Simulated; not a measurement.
# O6F2Rb6B2, a composed functional: a self-consistent calculation at fixed positions

Program: an electronic-structure code (development build), plane waves with its own PAW datasets. The cell is a known structure type with other elements put in, at an estimated volume, with no exact symmetry. It was generated, and needn't be a real material.

## Input

Lengths are in Å, energies in eV and positions fractional. Keys for the starting density, mixing and convergence are left out.

```yaml
crystal:
  lattice:
    - [3.80258562, 2.23479303, 5.72416405]
    - [-3.92984171, 2.28247404, 5.79084196]
    - [-0.02233534, -4.50199701, 5.75160786]
  atoms:
    - { symbol: O, position: [0.93321, 0.730456, 0.595376] }
    - { symbol: O, position: [0.553648, 0.917986, 0.76623] }
    - { symbol: O, position: [0.753869, 0.589749, 0.918572] }
    - { symbol: O, position: [0.051701, 0.254904, 0.436758] }
    - { symbol: O, position: [0.404372, 0.096284, 0.234197] }
    - { symbol: O, position: [0.245891, 0.441987, 0.080094] }
    - { symbol: F, position: [0.033317, 0.989198, 0.986047] }
    - { symbol: F, position: [0.489696, 0.509626, 0.494119] }
    - { symbol: Rb, position: [0.335123, 0.74779, 0.172422] }
    - { symbol: Rb, position: [0.176747, 0.315421, 0.737491] }
    - { symbol: Rb, position: [0.771632, 0.156851, 0.33631] }
    - { symbol: Rb, position: [0.678139, 0.250161, 0.802747] }
    - { symbol: Rb, position: [0.812621, 0.683912, 0.241315] }
    - { symbol: Rb, position: [0.252601, 0.834885, 0.666954] }
    - { symbol: B, position: [0.76696, 0.738408, 0.745911] }
    - { symbol: B, position: [0.258692, 0.240145, 0.235406] }
kpoints:
  mp_grid: { grid: [3, 3, 3], shift: [0.0, 0.5, 0.0] }
magnetization:
  spin_polarized: false
scf:
  occupations: { method: methfessel_paxton, width: 0.1958 }
  lower_state_search: "off"
hamiltonian:
  pseudopotentials: { kind: paw }
  xc:
    exchange: { pbe: { weight: 1.0, kappa: 0.609, mu: 0.1185 } }
    correlation: { pbe: { weight: 1.0, beta: 0.0854 } }
basis:
  ecutwfc: 420
```

## Result

- Free energy: -24455.3344 eV per cell, -1528.4584 eV per atom (its zero depends on the PAW datasets)
- Energy extrapolated to zero smearing: -24455.3108 eV per cell
- Valence electrons: 110
- k-points at the start of the run: 14
- Spin: not polarised

Electrons near each atom are the smooth valence density's integral over a sphere (radii in Å: O 0.95, F 0.96, Rb 1.40, B 1.15). The spheres may overlap, only waves up to 11 Å⁻¹ are summed, and the values aren't ionic charges.

| Atom | Electrons |
|---|---|
| O 1 | 5.90 |
| O 2 | 5.59 |
| O 3 | 5.82 |
| O 4 | 5.56 |
| O 5 | 6.05 |
| O 6 | 5.66 |
| F 7 | 6.68 |
| F 8 | 6.68 |
| Rb 9 | 7.51 |
| Rb 10 | 7.50 |
| Rb 11 | 7.47 |
| Rb 12 | 7.48 |
| Rb 13 | 7.48 |
| Rb 14 | 7.50 |
| B 15 | 6.17 |
| B 16 | 5.96 |

Long-wave Fourier components of the smooth valence density, as its integral over the cell times exp(-iG·r), in electrons:

| h k l | d, Å | Re | Im |
|---|---|---|---|
| 0 1 0 | 6.318 | 0.34 | 1.64 |
| 0 0 1 | 6.292 | -0.50 | 1.95 |
| 1 0 0 | 6.197 | 0.83 | -2.42 |
| 1 1 1 | 5.755 | -1.87 | -0.65 |
| 1 1 0 | 5.327 | -1.99 | -3.27 |
| 0 1 1 | 5.318 | -0.49 | 3.61 |
| 1 0 1 | 5.276 | -3.54 | -0.47 |
| 0 1 -1 | 3.914 | 6.73 | 2.00 |
| 1 0 -1 | 3.873 | 4.61 | -2.53 |
| 1 -1 0 | 3.866 | 6.22 | -0.32 |
| 1 2 1 | 3.662 | 26.8 | -0.03 |
| 1 1 2 | 3.635 | 27.3 | 2.03 |
| 2 1 1 | 3.602 | 25.0 | -3.63 |
| 1 1 -1 | 3.318 | -3.16 | 0.51 |

This state isn't known to be the ground state.
